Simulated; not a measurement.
# YGePd, PBE: a self-consistent calculation at fixed positions

Program: an electronic-structure code (development build), plane waves with its own PAW datasets. The cell is a known structure type with other elements put in, then strained and with its atoms displaced. It was generated, and needn't be a real material.

## Input

Lengths are in Å, energies in eV and positions fractional. Keys for the starting density, mixing and convergence are left out.

```yaml
crystal:
  lattice:
    - [0.001615, 3.086152, 3.123227]
    - [3.083997, -3.0e-05, 3.124872]
    - [3.070794, 3.074594, 0.013173]
  atoms:
    - { symbol: "Y", position: [0.516317, 0.492573, 0.504792] }
    - { symbol: Ge, position: [0.005218, 0.002686, 0.98333] }
    - { symbol: Pd, position: [0.26388, 0.250509, 0.265114] }
kpoints:
  mp_grid: { grid: [5, 5, 5], shift: [0.5, 0.0, 0.0] }
magnetization:
  spin_polarized: false
scf:
  occupations: { method: fermi_dirac }
  lower_state_search: "off"
hamiltonian:
  pseudopotentials: { kind: paw }
  xc: pbe
basis:
  ecutwfc: 420
```

## Result

- Free energy: -15118.5371 eV per cell, -5039.5124 eV per atom (its zero depends on the PAW datasets)
- Energy extrapolated to zero smearing: -15118.4875 eV per cell
- Valence electrons: 43
- k-points at the start of the run: 63
- Spin: not polarised

Electrons near each atom are the smooth valence density's integral over a sphere (radii in Å: Y 1.40, Ge 1.40, Pd 1.40). The spheres may overlap, only waves up to 11 Å⁻¹ are summed, and the values aren't ionic charges.

| Atom | Electrons |
|---|---|
| Y 1 | 9.13 |
| Ge 2 | 13.11 |
| Pd 3 | 17.61 |

Long-wave Fourier components of the smooth valence density, as its integral over the cell times exp(-iG·r), in electrons:

| h k l | d, Å | Re | Im |
|---|---|---|---|
| 0 1 0 | 3.575 | 4.27 | -13.6 |
| 1 1 1 | 3.575 | 6.76 | 14.1 |
| 1 0 0 | 3.573 | 3.19 | -12.8 |
| 0 0 1 | 3.555 | 3.00 | -11.8 |
| 1 1 0 | 3.117 | 3.41 | 0.28 |
| 1 0 1 | 3.080 | 3.47 | 2.15 |
| 0 1 1 | 3.076 | 3.36 | 2.12 |
| 2 1 1 | 2.195 | 19.2 | -2.71 |
| 1 2 1 | 2.195 | 19.4 | -1.41 |
| 0 1 -1 | 2.187 | 19.4 | 0.08 |
| 1 0 -1 | 2.184 | 19.4 | -1.25 |
| 1 -1 0 | 2.181 | 19.4 | -1.32 |
| 1 1 2 | 2.173 | 18.9 | -1.44 |
| 2 2 1 | 1.879 | 2.64 | -5.95 |

This state isn't known to be the ground state.
